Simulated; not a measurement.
# GeSiFe4O8, PBE: a self-consistent calculation at fixed positions

Program: an electronic-structure code (development build), plane waves with its own PAW datasets. The cell is a crystal's, with a point defect. It was generated, and needn't be a real material.

## Input

Lengths are in Å, energies in eV and positions fractional. Keys for the starting density, mixing and convergence are left out.

```yaml
crystal:
  lattice:
    - [-0.116023, 4.089966, 4.143067]
    - [4.090265, -0.198669, 4.225713]
    - [4.006081, 4.088428, -0.114485]
  atoms:
    - { symbol: Ge, position: [0.107935, 0.134121, 0.117698] }
    - { symbol: Si, position: [0.862987, 0.870471, 0.872954] }
    - { symbol: Fe, position: [0.483521, 0.514066, 0.491182] }
    - { symbol: Fe, position: [0.996356, 0.503845, 0.503057] }
    - { symbol: Fe, position: [0.496383, 0.491299, 0.997486] }
    - { symbol: Fe, position: [0.486674, 0.009803, 0.50552] }
    - { symbol: O, position: [0.251279, 0.243215, 0.252487] }
    - { symbol: O, position: [0.236771, 0.743417, 0.743479] }
    - { symbol: O, position: [0.217269, 0.260212, 0.762215] }
    - { symbol: O, position: [0.728951, 0.250657, 0.755581] }
    - { symbol: O, position: [0.750341, 0.239965, 0.252525] }
    - { symbol: O, position: [0.747314, 0.75354, 0.742643] }
    - { symbol: O, position: [0.230781, 0.780191, 0.244505] }
    - { symbol: O, position: [0.750557, 0.75796, 0.244348] }
kpoints:
  mp_grid: { grid: [4, 4, 4], shift: [0.0, 0.0, 0.5] }
magnetization:
  spin_polarized: false
scf:
  occupations: { method: fermi_dirac }
  lower_state_search: "off"
hamiltonian:
  pseudopotentials: { kind: paw }
  xc: pbe
basis:
  ecutwfc: 420
```

## Result

- Free energy: -27386.5680 eV per cell, -1956.1834 eV per atom (its zero depends on the PAW datasets)
- Energy extrapolated to zero smearing: -27386.3221 eV per cell
- Valence electrons: 130
- k-points at the start of the run: 32
- Spin: not polarised

Electrons near each atom are the smooth valence density's integral over a sphere (radii in Å: Ge 1.40, Si 1.40, Fe 1.40, O 0.95). The spheres may overlap, only waves up to 11 Å⁻¹ are summed, and the values aren't ionic charges.

| Atom | Electrons |
|---|---|
| Ge 1 | 14.99 |
| Si 2 | 4.92 |
| Fe 3 | 15.73 |
| Fe 4 | 15.78 |
| Fe 5 | 15.70 |
| Fe 6 | 15.74 |
| O 7 | 5.71 |
| O 8 | 5.69 |
| O 9 | 5.77 |
| O 10 | 5.65 |
| O 11 | 5.75 |
| O 12 | 5.77 |
| O 13 | 5.72 |
| O 14 | 5.68 |

Long-wave Fourier components of the smooth valence density, as its integral over the cell times exp(-iG·r), in electrons:

| h k l | d, Å | Re | Im |
|---|---|---|---|
| 0 1 0 | 4.963 | -17.0 | -7.22 |
| 1 0 0 | 4.838 | -15.6 | -8.09 |
| 0 0 1 | 4.829 | -17.1 | -6.11 |
| 1 1 1 | 4.658 | 17.5 | -7.77 |
| 1 1 0 | 4.238 | 0.31 | -7.61 |
| 1 0 1 | 4.181 | 1.35 | -7.04 |
| 0 1 1 | 4.103 | -0.19 | -12.6 |
| 0 1 -1 | 3.049 | 10.4 | -1.29 |
| 1 -1 0 | 3.002 | 10.2 | 0.68 |
| 1 0 -1 | 2.962 | 10.2 | 1.67 |
| 1 2 1 | 2.934 | -10.1 | -4.03 |
| 2 1 1 | 2.909 | -9.80 | -3.04 |
| 1 1 2 | 2.860 | -9.88 | 1.32 |
| 1 -1 1 | 2.586 | 27.5 | -5.87 |

This state isn't known to be the ground state.
